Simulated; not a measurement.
# Si2Se2Zr2, RPBE: a self-consistent calculation at fixed positions

Program: an electronic-structure code (development build), plane waves with its own PAW datasets. The cell is a crystal's, with a point defect. It was generated, and needn't be a real material.

## Input

Lengths are in Å, energies in eV and positions fractional. Keys for the starting density, mixing and convergence are left out.

```yaml
crystal:
  lattice:
    - [3.786463, 0.039356, 0.053325]
    - [0.039356, 3.725425, 0.037543]
    - [0.1212, 0.08533, 8.266954]
  atoms:
    - { symbol: Si, position: [0.016904, 0.49502, 0.635235] }
    - { symbol: Se, position: [0.475765, 0.037234, 0.384807] }
    - { symbol: Si, position: [0.024979, 0.943485, 0.979471] }
    - { symbol: Se, position: [0.497733, 0.477717, 0.986781] }
    - { symbol: Zr, position: [0.984191, 0.507609, 0.25656] }
    - { symbol: Zr, position: [0.49331, 0.034467, 0.730887] }
kpoints:
  mp_grid: { grid: [5, 5, 2], shift: [0.5, 0.5, 0.5] }
magnetization:
  spin_polarized: false
scf:
  occupations: { method: fermi_dirac }
  lower_state_search: "off"
hamiltonian:
  pseudopotentials: { kind: paw }
  xc: rpbe
basis:
  ecutwfc: 420
```

## Result

- Free energy: -20612.6021 eV per cell, -3435.4337 eV per atom (its zero depends on the PAW datasets)
- Energy extrapolated to zero smearing: -20612.5551 eV per cell
- Valence electrons: 64
- k-points at the start of the run: 25
- Spin: not polarised

Electrons near each atom are the smooth valence density's integral over a sphere (radii in Å: Si 1.40, Se 1.40, Zr 1.40). The spheres may overlap, only waves up to 11 Å⁻¹ are summed, and the values aren't ionic charges.

| Atom | Electrons |
|---|---|
| Si 1 | 3.26 |
| Se 2 | 15.10 |
| Si 3 | 3.40 |
| Se 4 | 15.22 |
| Zr 5 | 9.92 |
| Zr 6 | 10.16 |

Long-wave Fourier components of the smooth valence density, as the integral over the cell of the density times exp(-iG·r), in electrons:

| h k l | d, Å | Re | Im |
|---|---|---|---|
| 0 0 1 | 8.263 | 3.04 | -5.72 |
| 0 0 2 | 4.132 | 0.12 | 12.0 |
| 1 0 0 | 3.785 | -20.9 | -2.12 |
| 0 1 0 | 3.724 | -0.35 | -5.27 |
| 1 0 1 | 3.479 | -1.97 | -4.50 |
| 0 1 1 | 3.421 | -18.1 | 4.96 |
| 1 0 -1 | 3.405 | -1.90 | 6.43 |
| 0 1 -1 | 3.370 | -18.2 | -2.62 |
| 1 0 2 | 2.831 | -9.48 | -11.7 |
| 0 1 2 | 2.794 | -5.59 | 7.22 |
| 0 0 3 | 2.754 | 19.6 | -5.10 |
| 1 0 -2 | 2.752 | -12.2 | 10.0 |
| 0 1 -2 | 2.739 | -10.0 | -8.06 |
| 1 1 0 | 2.682 | -10.1 | 3.18 |

This state isn't known to be the ground state.
